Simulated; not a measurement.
# Sb2RhHo5Fe, PBE: a self-consistent calculation at fixed positions

Program: an electronic-structure code (development build), plane waves with its own PAW datasets. The cell is a crystal's, with a point defect. It was generated, and needn't be a real material.

## Input

Lengths are in Å, energies in eV and positions fractional. Keys for the starting density, mixing and convergence are left out.

```yaml
crystal:
  lattice:
    - [7.865854, 0.0479, 0.083173]
    - [-3.891444, 6.978023, -0.054143]
    - [0.042589, -0.007425, 4.001521]
  atoms:
    - { symbol: Sb, position: [0.30558, 0.684087, 0.009609] }
    - { symbol: Sb, position: [0.648655, 0.31648, 0.000587] }
    - { symbol: Rh, position: [0.597345, 0.010482, 0.528261] }
    - { symbol: Ho, position: [0.354831, 0.357508, 0.48259] }
    - { symbol: Ho, position: [0.990808, 0.605736, 0.516987] }
    - { symbol: Fe, position: [0.024516, 0.976045, 0.491334] }
    - { symbol: Ho, position: [0.219024, 0.970914, 0.978551] }
    - { symbol: Ho, position: [0.766961, 0.746304, 0.067703] }
    - { symbol: Ho, position: [0.968255, 0.185455, 0.987466] }
kpoints:
  mp_grid: { grid: [3, 3, 5], shift: [0.5, 0.0, 0.0] }
magnetization:
  spin_polarized: false
scf:
  occupations: { method: fermi_dirac }
  lower_state_search: "off"
hamiltonian:
  pseudopotentials: { kind: paw }
  xc: pbe
basis:
  ecutwfc: 420
```

## Result

- Free energy: -80438.9769 eV per cell, -8937.6641 eV per atom (its zero depends on the PAW datasets)
- Energy extrapolated to zero smearing: -80437.3751 eV per cell
- Valence electrons: 168
- k-points at the start of the run: 23
- Spin: not polarised

Electrons near each atom are the smooth valence density's integral over a sphere (radii in Å: Sb 1.40, Rh 1.40, Ho 1.40, Fe 1.40). The spheres may overlap, only waves up to 11 Å⁻¹ are summed, and the values aren't ionic charges.

| Atom | Electrons |
|---|---|
| Sb 1 | 13.24 |
| Sb 2 | 13.20 |
| Rh 3 | 15.87 |
| Ho 4 | 18.97 |
| Ho 5 | 19.09 |
| Fe 6 | 15.95 |
| Ho 7 | 19.34 |
| Ho 8 | 19.10 |
| Ho 9 | 19.06 |

Long-wave Fourier components of the smooth valence density, as its integral over the cell times exp(-iG·r), in electrons:

| h k l | d, Å | Re | Im |
|---|---|---|---|
| 0 1 0 | 7.002 | 18.6 | 3.17 |
| 1 0 0 | 6.892 | 21.2 | -5.13 |
| 1 -1 0 | 6.822 | 12.4 | -13.9 |
| 1 1 0 | 4.035 | 6.89 | 9.26 |
| 0 0 1 | 4.001 | 10.4 | -2.34 |
| 1 -2 0 | 3.993 | -4.28 | 9.03 |
| 2 -1 0 | 3.932 | 4.86 | -7.44 |
| 0 2 0 | 3.501 | -0.57 | -3.98 |
| 1 0 1 | 3.486 | 5.76 | 7.80 |
| 1 -1 1 | 3.482 | -0.70 | -7.36 |
| 0 1 -1 | 3.479 | 3.42 | -0.08 |
| 0 1 1 | 3.468 | 14.1 | 7.99 |
| 2 0 0 | 3.446 | 1.76 | 1.22 |
| 1 0 -1 | 3.435 | -3.36 | 5.24 |

This state isn't known to be the ground state.
